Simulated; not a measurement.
# SeMg, r2SCAN: a self-consistent calculation at fixed positions

Program: an electronic-structure code (development build), plane waves with its own PAW datasets. The cell is a crystal's, with a point defect. It was generated, and needn't be a real material.

## Input

Lengths are in Å, energies in eV and positions fractional. Keys for the starting density, mixing and convergence are left out.

```yaml
crystal:
  lattice:
    - [0.002155, 2.693489, 2.662764]
    - [2.717357, -0.038674, 2.703593]
    - [2.639826, 2.656788, 0.038857]
  atoms:
    - { symbol: Se, position: [0.487302, 0.618066, 0.429448] }
    - { symbol: Mg, position: [0.043642, 0.994924, 0.883815] }
kpoints:
  mp_grid: { grid: [6, 6, 6], shift: [0.5, 0.0, 0.0] }
magnetization:
  spin_polarized: false
scf:
  occupations: { method: fermi_dirac, width: 0.0512 }
  lower_state_search: "off"
hamiltonian:
  pseudopotentials: { kind: paw }
  xc: r2scan
basis:
  ecutwfc: 500
```

## Result

- Free energy: -7406.8373 eV per cell, -3703.4187 eV per atom (its zero depends on the PAW datasets)
- Energy extrapolated to zero smearing: -7406.8373 eV per cell
- Valence electrons: 26
- k-points at the start of the run: 108
- Spin: not polarised

Electrons near each atom are the smooth valence density's integral over a sphere (radii in Å: Se 1.40, Mg 1.40). The spheres may overlap, only waves up to 11 Å⁻¹ are summed, and the values aren't ionic charges.

| Atom | Electrons |
|---|---|
| Se 1 | 15.39 |
| Mg 2 | 9.19 |

Long-wave Fourier components of the smooth valence density, as its integral over the cell times exp(-iG·r), in electrons:

| h k l | d, Å | Re | Im |
|---|---|---|---|
| 0 1 0 | 3.153 | -1.15 | 7.99 |
| 1 1 1 | 3.094 | -4.65 | 5.86 |
| 1 0 0 | 3.089 | -4.32 | -2.87 |
| 0 0 1 | 3.034 | -4.75 | 0.00 |
| 1 0 1 | 2.694 | 14.9 | 8.04 |
| 0 1 1 | 2.676 | 14.5 | 1.67 |
| 1 1 0 | 2.663 | 14.4 | -7.78 |
| 1 -1 0 | 1.926 | 10.4 | 3.73 |
| 1 2 1 | 1.916 | 9.08 | -3.25 |
| 0 1 -1 | 1.894 | 7.02 | -10.3 |
| 2 1 1 | 1.894 | 12.7 | 0.17 |
| 1 1 2 | 1.872 | 8.92 | 6.78 |
| 1 0 -1 | 1.860 | 9.62 | -7.16 |
| 0 2 1 | 1.640 | 0.40 | 8.91 |

This state isn't known to be the ground state.
